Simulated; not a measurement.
# Pd3Lu, r2SCAN: a self-consistent calculation at fixed positions

Program: an electronic-structure code (development build), plane waves with its own PAW datasets. The cell is a crystal's, with a point defect. It was generated, and needn't be a real material.

## Input

Lengths are in Å, energies in eV and positions fractional. Keys for the starting density, mixing and convergence are left out.

```yaml
crystal:
  lattice:
    - [4.132372, 0.019409, 0.000545]
    - [0.019409, 4.192486, 0.007297]
    - [0.000545, 0.007297, 4.146303]
  atoms:
    - { symbol: Pd, position: [0.982629, 0.490845, 0.468458] }
    - { symbol: Lu, position: [0.494278, 0.003396, 0.518317] }
    - { symbol: Pd, position: [0.496254, 0.488168, 0.999022] }
    - { symbol: Pd, position: [0.998478, 0.999089, 0.99538] }
kpoints:
  mp_grid: { grid: [4, 4, 4], shift: [0.0, 0.5, 0.5] }
magnetization:
  spin_polarized: false
scf:
  occupations: { method: fermi_dirac, width: 0.0103 }
  lower_state_search: "off"
hamiltonian:
  pseudopotentials: { kind: paw }
  xc: r2scan
basis:
  ecutwfc: 500
```

## Result

- Free energy: -35704.3724 eV per cell, -8926.0931 eV per atom (its zero depends on the PAW datasets)
- Energy extrapolated to zero smearing: -35704.3713 eV per cell
- Valence electrons: 79
- k-points at the start of the run: 32
- Spin: not polarised

Electrons near each atom are the smooth valence density's integral over a sphere (radii in Å: Pd 1.40, Lu 1.40). The spheres may overlap, only waves up to 11 Å⁻¹ are summed, and the values aren't ionic charges.

| Atom | Electrons |
|---|---|
| Pd 1 | 17.31 |
| Lu 2 | 22.90 |
| Pd 3 | 17.31 |
| Pd 4 | 17.31 |

Long-wave Fourier components of the smooth valence density, as the integral over the cell of the density times exp(-iG·r), in electrons:

| h k l | d, Å | Re | Im |
|---|---|---|---|
| 0 1 0 | 4.192 | 5.83 | -2.25 |
| 0 0 1 | 4.146 | -5.35 | 0.02 |
| 1 0 0 | 4.132 | -5.82 | 0.64 |
| 1 1 0 | 2.957 | -5.36 | -0.85 |
| 0 1 1 | 2.953 | -5.64 | 4.71 |
| 0 1 -1 | 2.943 | -5.46 | -4.25 |
| 1 -1 0 | 2.929 | -5.43 | -2.11 |
| 1 0 1 | 2.927 | 5.94 | -4.71 |
| 1 0 -1 | 2.926 | 5.30 | 3.13 |
| 1 1 1 | 2.410 | 42.4 | 3.30 |
| 1 1 -1 | 2.404 | 42.9 | 2.35 |
| 1 -1 -1 | 2.395 | 42.6 | 0.38 |
| 1 -1 1 | 2.390 | 42.5 | 1.36 |
| 0 2 0 | 2.096 | 36.8 | 1.62 |

This state isn't known to be the ground state.
